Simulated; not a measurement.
# Cu2Ba2Te6Y2, r2SCAN: a self-consistent calculation at fixed positions

Program: an electronic-structure code (development build), plane waves with its own PAW datasets. The cell is a slab in vacuum. It was generated, and needn't be a real material.

## Input

Lengths are in Å, energies in eV and positions fractional. Keys for the starting density, mixing and convergence are left out.

```yaml
crystal:
  lattice:
    - [10.783182, 0.0, 0.0]
    - [-0.130709, -7.541227, 0.0]
    - [0.0, 0.0, 20.99573617]
  atoms:
    - { symbol: Cu, position: [0.750652, 0.236078, 0.58068231] }
    - { symbol: Cu, position: [0.232865, 0.097074, 0.5951559] }
    - { symbol: Ba, position: [0.753841, 0.504706, 0.43558954] }
    - { symbol: Ba, position: [0.227278, 0.603439, 0.53287898] }
    - { symbol: Te, position: [0.932338, 0.405834, 0.559383] }
    - { symbol: Te, position: [0.435369, 0.719363, 0.4048441] }
    - { symbol: Te, position: [0.066628, 0.720979, 0.42184184] }
    - { symbol: Te, position: [0.551482, 0.420823, 0.55304174] }
    - { symbol: "Y", position: [0.002888, 0.074652, 0.4925671] }
    - { symbol: "Y", position: [0.4781, 0.055029, 0.49154605] }
    - { symbol: Te, position: [0.759638, 0.931035, 0.49151236] }
    - { symbol: Te, position: [0.241059, 0.188283, 0.47672917] }
kpoints:
  mp_grid: { grid: [2, 3, 1], shift: [0.5, 0.0, 0.0] }
magnetization:
  spin_polarized: false
scf:
  occupations: { method: gaussian, width: 0.0179 }
  lower_state_search: "off"
hamiltonian:
  pseudopotentials: { kind: paw }
  xc: r2scan
efield:
  axis: 3
  dipole_correction: true
basis:
  ecutwfc: 500
```

## Result

- Free energy: -74886.2529 eV per cell, -6240.5211 eV per atom (its zero depends on the PAW datasets)
- Energy extrapolated to zero smearing: -74886.2528 eV per cell
- Valence electrons: 176
- k-points at the start of the run: 3
- Spin: not polarised

Electrons near each atom are the smooth valence density's integral over a sphere (radii in Å: Cu 1.40, Ba 1.40, Te 1.40, Y 1.40). The spheres may overlap, only waves up to 11 Å⁻¹ are summed, and the values aren't ionic charges.

| Atom | Electrons |
|---|---|
| Cu 1 | 18.39 |
| Cu 2 | 18.14 |
| Ba 3 | 7.33 |
| Ba 4 | 7.36 |
| Te 5 | 14.25 |
| Te 6 | 14.05 |
| Te 7 | 14.15 |
| Te 8 | 14.15 |
| Y 9 | 8.86 |
| Y 10 | 8.72 |
| Te 11 | 14.20 |
| Te 12 | 14.36 |

Long-wave Fourier components of the smooth valence density, as its integral over the cell times exp(-iG·r), in electrons:

| h k l | d, Å | Re | Im |
|---|---|---|---|
| 0 0 1 | 20.996 | -160 | 8.30 |
| 1 0 0 | 10.782 | 4.78 | -2.56 |
| 0 0 2 | 10.498 | 118 | -14.9 |
| 1 0 1 | 9.591 | -10.4 | 3.76 |
| 1 0 -1 | 9.591 | 0.46 | -1.98 |
| 0 1 0 | 7.541 | 7.43 | -24.1 |
| 1 0 2 | 7.521 | 15.2 | -0.76 |
| 1 0 -2 | 7.521 | -4.95 | 6.94 |
| 0 1 1 | 7.097 | 24.1 | 25.9 |
| 0 1 -1 | 7.097 | -39.5 | 20.6 |
| 0 0 3 | 6.999 | -63.7 | 18.2 |
| 1 -1 0 | 6.231 | -6.16 | -12.1 |
| 1 1 0 | 6.130 | 11.3 | -17.5 |
| 0 1 2 | 6.125 | -44.3 | -22.7 |

This state isn't known to be the ground state.
